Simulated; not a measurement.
# Yb4Pt4, PBE: a self-consistent calculation at fixed positions

Program: an electronic-structure code (development build), plane waves with its own PAW datasets. The cell matches entry 1523928 of the Crystallography Open Database, at 1.021 times its volume per atom.

## Input

Lengths are in Å, energies in eV and positions fractional. Keys for the starting density, mixing and convergence are left out.

```yaml
crystal:
  lattice:
    - [6.85205531, 0.0, 0.0]
    - [0.0, 4.44653582, 0.0]
    - [0.0, 0.0, 5.52997616]
  atoms:
    - { symbol: Yb, position: [0.185, 0.25, 0.144], spin: 1.0 }
    - { symbol: Yb, position: [0.315, 0.75, 0.644], spin: 1.0 }
    - { symbol: Yb, position: [0.685, 0.25, 0.356], spin: 1.0 }
    - { symbol: Yb, position: [0.815, 0.75, 0.856], spin: 1.0 }
    - { symbol: Pt, position: [0.04, 0.25, 0.653] }
    - { symbol: Pt, position: [0.46, 0.75, 0.153] }
    - { symbol: Pt, position: [0.54, 0.25, 0.847] }
    - { symbol: Pt, position: [0.96, 0.75, 0.347] }
kpoints:
  mp_grid: { grid: [3, 4, 3], shift: [0.0, 0.0, 0.5] }
magnetization:
  spin_polarized: true
scf:
  occupations: { method: fermi_dirac }
hamiltonian:
  pseudopotentials: { kind: paw }
  xc: pbe
basis:
  ecutwfc: 420
```

## Result

- Free energy: -105280.3756 eV per cell, -13160.0470 eV per atom (its zero depends on the PAW datasets)
- Energy extrapolated to zero smearing: -105280.0836 eV per cell
- Valence electrons: 168
- k-points at the start of the run: 12
- Spin: collinear
- Total spin moment of the cell: about 0.5 μB

Electrons near each atom are the smooth valence density's integral over a sphere (radii in Å: Yb 1.40, Pt 1.40). The spheres may overlap, only waves up to 11 Å⁻¹ are summed, and the values aren't ionic charges. The spin moments are the program's own, from other spheres that don't overlap.

| Atom | Electrons | Spin moment, μB |
|---|---|---|
| Yb 1 | 22.14 | 0.14 |
| Yb 2 | 22.14 | 0.14 |
| Yb 3 | 22.14 | 0.14 |
| Yb 4 | 22.14 | 0.14 |
| Pt 5 | 17.07 | 0.00 |
| Pt 6 | 17.07 | 0.00 |
| Pt 7 | 17.07 | 0.00 |
| Pt 8 | 17.07 | 0.00 |

Long-wave Fourier components of the smooth valence density, as its integral over the cell times exp(-iG·r), in electrons:

| h k l | d, Å | Re | Im |
|---|---|---|---|
| 1 0 1 | 4.303 | -11.9 | 0.00 |
| 1 0 -1 | 4.303 | -11.9 | 0.00 |
| 0 1 1 | 3.465 | -15.5 | 0.00 |
| 0 1 -1 | 3.465 | 15.5 | 0.00 |
| 2 0 0 | 3.426 | -5.70 | 0.00 |
| 1 1 1 | 3.092 | -31.6 | 0.00 |
| 1 1 -1 | 3.092 | -31.6 | 0.00 |
| 1 -1 1 | 3.092 | 31.6 | 0.00 |
| 1 -1 -1 | 3.092 | 31.6 | 0.00 |
| 2 0 1 | 2.912 | -20.2 | 0.00 |
| 2 0 -1 | 2.912 | 20.2 | 0.00 |
| 0 0 2 | 2.765 | -28.8 | 0.00 |
| 2 1 0 | 2.714 | -63.9 | 0.00 |
| 2 -1 0 | 2.714 | 63.9 | 0.00 |

This state isn't known to be the ground state.
